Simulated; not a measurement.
# BeTaZr2F11, a composed functional: a self-consistent calculation at fixed positions

Program: an electronic-structure code (development build), plane waves with its own PAW datasets. The cell is a slab in vacuum. It was generated, and needn't be a real material.

## Input

Lengths are in Å, energies in eV and positions fractional. Keys for the starting density, mixing and convergence are left out.

```yaml
crystal:
  lattice:
    - [5.505518, 0.0, 0.0]
    - [2.612062, 7.09685, 0.0]
    - [0.0, 0.0, 21.23558832]
  atoms:
    - { symbol: Be, position: [0.077139, 0.119893, 0.52816158] }
    - { symbol: Ta, position: [0.111611, 0.632132, 0.50824805] }
    - { symbol: Zr, position: [0.585338, 0.752096, 0.40718471] }
    - { symbol: Zr, position: [0.523756, 0.250445, 0.40027146] }
    - { symbol: F, position: [0.51988, 0.526468, 0.410809] }
    - { symbol: F, position: [0.801649, 0.208344, 0.59972854] }
    - { symbol: F, position: [0.358114, 0.072623, 0.44479124] }
    - { symbol: F, position: [0.3718, 0.530025, 0.59207098] }
    - { symbol: F, position: [0.810395, 0.704969, 0.47196925] }
    - { symbol: F, position: [0.456626, 0.068295, 0.58701466] }
    - { symbol: F, position: [0.805274, 0.167735, 0.46955836] }
    - { symbol: F, position: [0.962965, 0.859727, 0.5860252] }
    - { symbol: F, position: [0.953975, 0.476002, 0.57669635] }
    - { symbol: F, position: [0.240444, 0.370799, 0.47425697] }
    - { symbol: F, position: [0.295309, 0.774566, 0.47118487] }
kpoints:
  mp_grid: { grid: [4, 3, 1], shift: [0.0, 0.0, 0.0] }
magnetization:
  spin_polarized: false
scf:
  occupations: { method: fermi_dirac }
  lower_state_search: "off"
hamiltonian:
  pseudopotentials: { kind: paw }
  xc: { exchange: b88, correlation: lyp }
efield:
  axis: 3
  dipole_correction: true
  amplitude: -0.186
basis:
  ecutwfc: 420
```

## Result

- Free energy: -27355.6848 eV per cell, -1823.7123 eV per atom (its zero depends on the PAW datasets)
- Energy extrapolated to zero smearing: -27355.4312 eV per cell
- Valence electrons: 116
- k-points at the start of the run: 7
- Spin: not polarised

Electrons near each atom are the smooth valence density's integral over a sphere (radii in Å: Be 1.31, Ta 1.40, Zr 1.40, F 0.96). The spheres may overlap, only waves up to 11 Å⁻¹ are summed, and the values aren't ionic charges.

| Atom | Electrons |
|---|---|
| Be 1 | 1.07 |
| Ta 2 | 11.75 |
| Zr 3 | 10.73 |
| Zr 4 | 9.99 |
| F 5 | 6.86 |
| F 6 | 6.45 |
| F 7 | 6.71 |
| F 8 | 6.52 |
| F 9 | 7.03 |
| F 10 | 6.45 |
| F 11 | 6.69 |
| F 12 | 6.52 |
| F 13 | 6.56 |
| F 14 | 6.76 |
| F 15 | 6.84 |

Long-wave Fourier components of the smooth valence density, as its integral over the cell times exp(-iG·r), in electrons:

| h k l | d, Å | Re | Im |
|---|---|---|---|
| 0 0 1 | 21.236 | -103 | -4.59 |
| 0 0 2 | 10.618 | 70.1 | 7.73 |
| 0 1 0 | 7.097 | -9.96 | 3.64 |
| 0 0 3 | 7.079 | -29.2 | -9.63 |
| 0 1 1 | 6.731 | 11.1 | -3.53 |
| 0 1 -1 | 6.731 | 7.43 | -5.62 |
| 0 1 2 | 5.900 | -10.4 | 5.55 |
| 0 1 -2 | 5.900 | -4.52 | 8.10 |
| 0 0 4 | 5.309 | -6.16 | 11.8 |
| 1 0 0 | 5.167 | -11.7 | -2.38 |
| 1 1 0 | 5.098 | -0.13 | 16.0 |
| 1 0 1 | 5.020 | 8.65 | 19.2 |
| 1 0 -1 | 5.020 | 7.22 | -11.6 |
| 0 1 3 | 5.012 | 7.81 | -8.90 |

This state isn't known to be the ground state.
